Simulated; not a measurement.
# Fe2V4O8, a composed functional: a self-consistent calculation at fixed positions

Program: an electronic-structure code (development build), plane waves with its own PAW datasets. The cell matches entry 9012329 of the Crystallography Open Database, at 0.996 times its volume per atom.

## Input

Lengths are in Å, energies in eV and positions fractional. Keys for the starting density, mixing and convergence are left out.

```yaml
crystal:
  lattice:
    - [0.0, 4.220113, 4.220113]
    - [4.220113, 0.0, 4.220113]
    - [4.220113, 4.220113, 0.0]
  atoms:
    - { symbol: Fe, position: [0.0, 0.0, 0.0] }
    - { symbol: Fe, position: [0.25, 0.25, 0.25] }
    - { symbol: V, position: [0.625, 0.625, 0.625] }
    - { symbol: V, position: [0.125, 0.625, 0.625] }
    - { symbol: V, position: [0.625, 0.625, 0.125] }
    - { symbol: V, position: [0.625, 0.125, 0.625] }
    - { symbol: O, position: [0.386, 0.386, 0.386] }
    - { symbol: O, position: [0.408, 0.864, 0.864] }
    - { symbol: O, position: [0.386, 0.386, 0.842] }
    - { symbol: O, position: [0.864, 0.408, 0.864] }
    - { symbol: O, position: [0.842, 0.386, 0.386] }
    - { symbol: O, position: [0.864, 0.864, 0.864] }
    - { symbol: O, position: [0.386, 0.842, 0.386] }
    - { symbol: O, position: [0.864, 0.864, 0.408] }
kpoints:
  mp_grid: { grid: [4, 4, 4], shift: [0.0, 0.0, 0.0] }
magnetization:
  spin_polarized: false
scf:
  occupations: { method: fermi_dirac }
  lower_state_search: "off"
hamiltonian:
  pseudopotentials: { kind: paw }
  xc: { exchange: rpbe, correlation: pbe }
basis:
  ecutwfc: 420
```

## Result

- Free energy: -25194.1783 eV per cell, -1799.5842 eV per atom (its zero depends on the PAW datasets)
- Energy extrapolated to zero smearing: -25193.8280 eV per cell
- Valence electrons: 132
- k-points at the start of the run: 8
- Spin: not polarised

Electrons near each atom are the smooth valence density's integral over a sphere (radii in Å: Fe 1.40, V 1.40, O 0.95). The spheres may overlap, only waves up to 11 Å⁻¹ are summed, and the values aren't ionic charges.

| Atom | Electrons |
|---|---|
| Fe 1 | 15.81 |
| Fe 2 | 15.81 |
| V 3 | 12.82 |
| V 4 | 12.82 |
| V 5 | 12.82 |
| V 6 | 12.82 |
| O 7 | 5.73 |
| O 8 | 5.73 |
| O 9 | 5.73 |
| O 10 | 5.73 |
| O 11 | 5.73 |
| O 12 | 5.73 |
| O 13 | 5.73 |
| O 14 | 5.73 |

Long-wave Fourier components of the smooth valence density, as its integral over the cell times exp(-iG·r), in electrons:

| h k l | d, Å | Re | Im |
|---|---|---|---|
| 0 0 1 | 4.873 | -4.37 | 4.37 |
| 0 1 0 | 4.873 | -4.37 | 4.37 |
| 1 0 0 | 4.873 | -4.37 | 4.37 |
| 1 1 1 | 4.873 | -4.37 | -4.37 |
| 0 1 -1 | 2.984 | 23.4 | 0.00 |
| 1 0 -1 | 2.984 | 23.4 | 0.00 |
| 1 1 2 | 2.984 | 23.4 | 0.00 |
| 1 -1 0 | 2.984 | 23.4 | 0.00 |
| 1 2 1 | 2.984 | 23.4 | 0.00 |
| 2 1 1 | 2.984 | 23.4 | 0.00 |
| 0 1 2 | 2.545 | 19.8 | 19.8 |
| 0 2 1 | 2.545 | 19.8 | 19.8 |
| 1 0 2 | 2.545 | 19.8 | 19.8 |
| 1 1 -1 | 2.545 | 19.8 | -19.8 |

This state isn't known to be the ground state.
